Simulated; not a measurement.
# Sn2PrNi2, LDA +U: a self-consistent calculation at fixed positions

Program: an electronic-structure code (development build), plane waves with its own PAW datasets. The cell is a slab in vacuum. It was generated, and needn't be a real material.

## Input

Lengths are in Å, energies in eV and positions fractional. Keys for the starting density, mixing and convergence are left out.

```yaml
crystal:
  lattice:
    - [4.462693, 0.0, 0.0]
    - [0.031415, 4.519363, 0.0]
    - [0.0, 0.0, 20.960335]
  atoms:
    - { symbol: Sn, position: [0.689216, 0.269885, 0.40552787] }
    - { symbol: Sn, position: [0.687602, 0.295331, 0.54494002] }
    - { symbol: Pr, position: [0.248917, 0.820758, 0.45533], spin: 2.0 }
    - { symbol: Ni, position: [0.224307, 0.372594, 0.59101058], spin: -2.0 }
    - { symbol: Ni, position: [0.762494, 0.870655, 0.59447213], spin: 2.0 }
kpoints:
  mp_grid: { grid: [4, 4, 1], shift: [0.0, 0.0, 0.0] }
magnetization:
  spin_polarized: true
scf:
  occupations: { method: fermi_dirac }
hamiltonian:
  pseudopotentials: { kind: paw }
  xc: lda
  hubbard:
    projectors: all-electron-ortho-atomic
    sites:
      - { species: Ni, l: d, u_eff: 6.09 }
      - { species: Pr, l: f, u_eff: 6.3 }
efield:
  axis: 3
  dipole_correction: true
basis:
  ecutwfc: 420
```

## Result

- Free energy: -30049.4253 eV per cell, -6009.8851 eV per atom (its zero depends on the PAW datasets)
- Energy extrapolated to zero smearing: -30049.3893 eV per cell
- Valence electrons: 77
- k-points at the start of the run: 10
- Spin: collinear
- Total spin moment of the cell: about 2.1 μB

Electrons near each atom are the smooth valence density's integral over a sphere (radii in Å: Sn 1.40, Pr 1.40, Ni 1.38). The spheres may overlap, only waves up to 11 Å⁻¹ are summed, and the values aren't ionic charges. The spin moments are the program's own, from other spheres that don't overlap.

| Atom | Electrons | Spin moment, μB |
|---|---|---|
| Sn 1 | 12.28 | -0.01 |
| Sn 2 | 12.65 | 0.00 |
| Pr 3 | 10.29 | 2.01 |
| Ni 4 | 17.35 | -0.96 |
| Ni 5 | 17.38 | 0.94 |

Long-wave Fourier components of the smooth valence density, as its integral over the cell times exp(-iG·r), in electrons:

| h k l | d, Å | Re | Im |
|---|---|---|---|
| 0 0 1 | 20.960 | -66.8 | 12.3 |
| 0 0 2 | 10.480 | 40.1 | -20.6 |
| 0 0 3 | 6.987 | -6.89 | 22.5 |
| 0 0 4 | 5.240 | -21.6 | -17.4 |
| 0 1 0 | 4.519 | -0.88 | -13.3 |
| 1 0 0 | 4.463 | -4.29 | 11.6 |
| 0 1 1 | 4.418 | -0.47 | 10.4 |
| 0 1 -1 | 4.418 | 2.03 | 12.4 |
| 1 0 1 | 4.365 | 4.12 | -6.49 |
| 1 0 -1 | 4.365 | 3.88 | -12.7 |
| 0 0 5 | 4.192 | 37.3 | 7.47 |
| 0 1 2 | 4.150 | 0.19 | -4.43 |
| 0 1 -2 | 4.150 | -1.18 | -8.63 |
| 1 0 2 | 4.106 | -2.42 | -0.40 |

This state isn't known to be the ground state. An open f shell has many self-consistent states, and a run often ends in a higher one.
